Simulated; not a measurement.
# Se6CaBa2W, r2SCAN: a self-consistent calculation at fixed positions

Program: an electronic-structure code (development build), plane waves with its own PAW datasets. The cell is a known structure type with other elements put in, then strained and with its atoms displaced. It was generated, and needn't be a real material.

## Input

Lengths are in Å, energies in eV and positions fractional. Keys for the starting density, mixing and convergence are left out.

```yaml
crystal:
  lattice:
    - [0.05174, 6.967105, -0.005182]
    - [7.162325, 0.05174, -0.039255]
    - [3.634826, 3.513092, -5.090498]
  atoms:
    - { symbol: Se, position: [0.272609, 0.223365, 0.012918] }
    - { symbol: Se, position: [0.183168, 0.721425, 0.026288] }
    - { symbol: Se, position: [0.711415, 0.812155, 0.972756] }
    - { symbol: Se, position: [0.799366, 0.329177, 0.975315] }
    - { symbol: Ca, position: [0.520193, 0.494449, 0.017712] }
    - { symbol: Ba, position: [0.767907, 0.257219, 0.466192] }
    - { symbol: Ba, position: [0.232008, 0.766737, 0.506751] }
    - { symbol: W, position: [0.015359, 0.022446, 0.995067] }
    - { symbol: Se, position: [0.209306, 0.156882, 0.576484] }
    - { symbol: Se, position: [0.77516, 0.767367, 0.425465] }
kpoints:
  mp_grid: { grid: [3, 3, 4], shift: [0.0, 0.5, 0.0] }
magnetization:
  spin_polarized: false
scf:
  occupations: { method: methfessel_paxton, width: 0.0141 }
  lower_state_search: "off"
hamiltonian:
  pseudopotentials: { kind: paw }
  xc: r2scan
basis:
  ecutwfc: 500
```

## Result

- Free energy: -57027.1654 eV per cell, -5702.7165 eV per atom (its zero depends on the PAW datasets)
- Energy extrapolated to zero smearing: -57027.1654 eV per cell
- Valence electrons: 140
- k-points at the start of the run: 19
- Spin: not polarised

Electrons near each atom are the smooth valence density's integral over a sphere (radii in Å: Se 1.40, Ca 1.40, Ba 1.40, W 1.40). The spheres may overlap, only waves up to 11 Å⁻¹ are summed, and the values aren't ionic charges.

| Atom | Electrons |
|---|---|
| Se 1 | 15.27 |
| Se 2 | 15.27 |
| Se 3 | 15.21 |
| Se 4 | 15.40 |
| Ca 5 | 9.02 |
| Ba 6 | 7.36 |
| Ba 7 | 7.36 |
| W 8 | 12.88 |
| Se 9 | 15.47 |
| Se 10 | 15.41 |

Long-wave Fourier components of the smooth valence density, as its integral over the cell times exp(-iG·r), in electrons:

| h k l | d, Å | Re | Im |
|---|---|---|---|
| 0 1 1 | 5.879 | 3.81 | 0.75 |
| 0 1 0 | 5.819 | 11.4 | 1.04 |
| 1 0 1 | 5.745 | 8.00 | 1.04 |
| 1 0 0 | 5.738 | 15.4 | 0.60 |
| 0 0 1 | 5.068 | 36.2 | -0.37 |
| 1 1 1 | 5.030 | 27.6 | 1.52 |
| 1 -1 0 | 4.957 | 29.7 | -8.73 |
| 1 1 2 | 3.586 | 0.33 | -12.1 |
| 0 2 1 | 3.581 | 2.91 | 18.3 |
| 1 -1 -1 | 3.556 | 0.46 | 1.34 |
| 1 1 0 | 3.555 | -1.88 | -9.57 |
| 1 -1 1 | 3.532 | 0.15 | 3.23 |
| 2 0 1 | 3.483 | 5.78 | -5.94 |
| 0 1 2 | 3.069 | -8.42 | -2.13 |

This state isn't known to be the ground state.
